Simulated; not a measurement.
# Si2Cu2Er2, r2SCAN: a self-consistent calculation at fixed positions

Program: an electronic-structure code (development build), plane waves with its own PAW datasets. The cell matches entry 1542219 of the Crystallography Open Database, at 0.985 times its volume per atom.

## Input

Lengths are in Å, energies in eV and positions fractional. Keys for the starting density, mixing and convergence are left out.

```yaml
crystal:
  lattice:
    - [4.10874572, 0.0, 0.0]
    - [-2.05437286, 3.55827927, 0.0]
    - [0.0, 0.0, 7.26319569]
  atoms:
    - { symbol: Si, position: [0.3333, 0.6667, 0.75] }
    - { symbol: Si, position: [0.6666, 0.3333, 0.25] }
    - { symbol: Cu, position: [0.3333, 0.6667, 0.25] }
    - { symbol: Cu, position: [0.6666, 0.3333, 0.75] }
    - { symbol: Er, position: [0.0, 0.0, 0.0] }
    - { symbol: Er, position: [0.0, 0.0, 0.5] }
kpoints:
  mp_grid: { grid: [5, 5, 3], shift: [0.0, 0.0, 0.0] }
magnetization:
  spin_polarized: true
scf:
  occupations: { method: gaussian, width: 0.271 }
hamiltonian:
  pseudopotentials: { kind: paw }
  xc: r2scan
basis:
  ecutwfc: 500
```

## Result

- Free energy: -38744.1033 eV per cell, -6457.3505 eV per atom (its zero depends on the PAW datasets)
- Energy extrapolated to zero smearing: -38744.0673 eV per cell
- Valence electrons: 90
- k-points at the start of the run: 18
- Spin: collinear
- Total spin moment of the cell: about 6.0 μB

Electrons near each atom are the smooth valence density's integral over a sphere (radii in Å: Si 1.40, Cu 1.40, Er 1.40). The spheres may overlap, only waves up to 11 Å⁻¹ are summed, and the values aren't ionic charges. The spin moments are the program's own, from other spheres that don't overlap.

| Atom | Electrons | Spin moment, μB |
|---|---|---|
| Si 1 | 3.57 | -0.01 |
| Si 2 | 3.57 | -0.01 |
| Cu 3 | 18.88 | 0.01 |
| Cu 4 | 18.88 | 0.01 |
| Er 5 | 19.85 | 2.96 |
| Er 6 | 19.85 | 2.96 |

Long-wave Fourier components of the smooth valence density, as its integral over the cell times exp(-iG·r), in electrons:

| h k l | d, Å | Re | Im |
|---|---|---|---|
| 0 0 2 | 3.632 | -2.81 | 0.00 |
| 0 1 0 | 3.558 | 14.5 | 0.00 |
| 1 0 0 | 3.558 | 14.5 | -0.01 |
| 1 -1 0 | 3.558 | 14.5 | -0.01 |
| 0 1 1 | 3.195 | 23.7 | 0.00 |
| 0 1 -1 | 3.195 | -23.7 | 0.00 |
| 1 0 1 | 3.195 | -23.7 | -0.01 |
| 1 0 -1 | 3.195 | 23.7 | 0.01 |
| 1 -1 1 | 3.195 | 23.7 | 0.01 |
| 1 -1 -1 | 3.195 | -23.7 | -0.01 |
| 0 1 2 | 2.542 | 39.4 | 0.00 |
| 0 1 -2 | 2.542 | 39.4 | 0.00 |
| 1 0 2 | 2.542 | 39.4 | 0.00 |
| 1 0 -2 | 2.542 | 39.4 | 0.00 |

This state isn't known to be the ground state. An open f shell has many self-consistent states, and a run often ends in a higher one.
